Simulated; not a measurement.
# InLu3N, LDA: a self-consistent calculation at fixed positions

Program: an electronic-structure code (development build), plane waves with its own PAW datasets. The cell is strained, with displaced atoms. It was generated, and needn't be a real material.

## Input

Lengths are in Å, energies in eV and positions fractional. Keys for the starting density, mixing and convergence are left out.

```yaml
crystal:
  lattice:
    - [4.712946, 0.107748, 0.05195]
    - [0.107748, 4.763875, -0.122649]
    - [0.05195, -0.122649, 4.506613]
  atoms:
    - { symbol: In, position: [0.990352, 0.973716, 0.957623] }
    - { symbol: Lu, position: [0.477238, 0.495648, 0.011278] }
    - { symbol: Lu, position: [0.000614, 0.510604, 0.492046] }
    - { symbol: Lu, position: [0.506362, 0.975098, 0.496949] }
    - { symbol: "N", position: [0.494068, 0.508802, 0.502461] }
kpoints:
  mp_grid: { grid: [4, 4, 4], shift: [0.0, 0.5, 0.5] }
magnetization:
  spin_polarized: false
scf:
  occupations: { method: fermi_dirac }
  lower_state_search: "off"
hamiltonian:
  pseudopotentials: { kind: paw }
  xc: lda
basis:
  ecutwfc: 420
```

## Result

- Free energy: -49315.0630 eV per cell, -9863.0126 eV per atom (its zero depends on the PAW datasets)
- Energy extrapolated to zero smearing: -49315.0288 eV per cell
- Valence electrons: 93
- k-points at the start of the run: 32
- Spin: not polarised

Electrons near each atom are the smooth valence density's integral over a sphere (radii in Å: In 1.40, Lu 1.40, N 1.02). The spheres may overlap, only waves up to 11 Å⁻¹ are summed, and the values aren't ionic charges.

| Atom | Electrons |
|---|---|
| In 1 | 11.65 |
| Lu 2 | 23.13 |
| Lu 3 | 23.06 |
| Lu 4 | 23.05 |
| N 5 | 4.92 |

Long-wave Fourier components of the smooth valence density, as its integral over the cell times exp(-iG·r), in electrons:

| h k l | d, Å | Re | Im |
|---|---|---|---|
| 0 1 0 | 4.755 | -15.4 | 6.07 |
| 1 0 0 | 4.708 | -14.8 | -1.78 |
| 0 0 1 | 4.501 | -15.3 | -0.18 |
| 1 1 0 | 3.426 | -6.46 | 4.12 |
| 0 1 -1 | 3.360 | -6.09 | -7.44 |
| 1 0 1 | 3.294 | -6.56 | 0.21 |
| 1 -1 0 | 3.271 | -5.95 | 3.97 |
| 1 0 -1 | 3.215 | -5.94 | -5.35 |
| 0 1 1 | 3.184 | -6.64 | 0.44 |
| 1 1 -1 | 2.754 | 52.0 | 3.25 |
| 1 -1 1 | 2.716 | 51.7 | 0.55 |
| 1 1 1 | 2.699 | 50.8 | 6.76 |
| 1 -1 -1 | 2.581 | 49.1 | -2.92 |
| 0 2 0 | 2.377 | 51.5 | 4.97 |

This state isn't known to be the ground state.
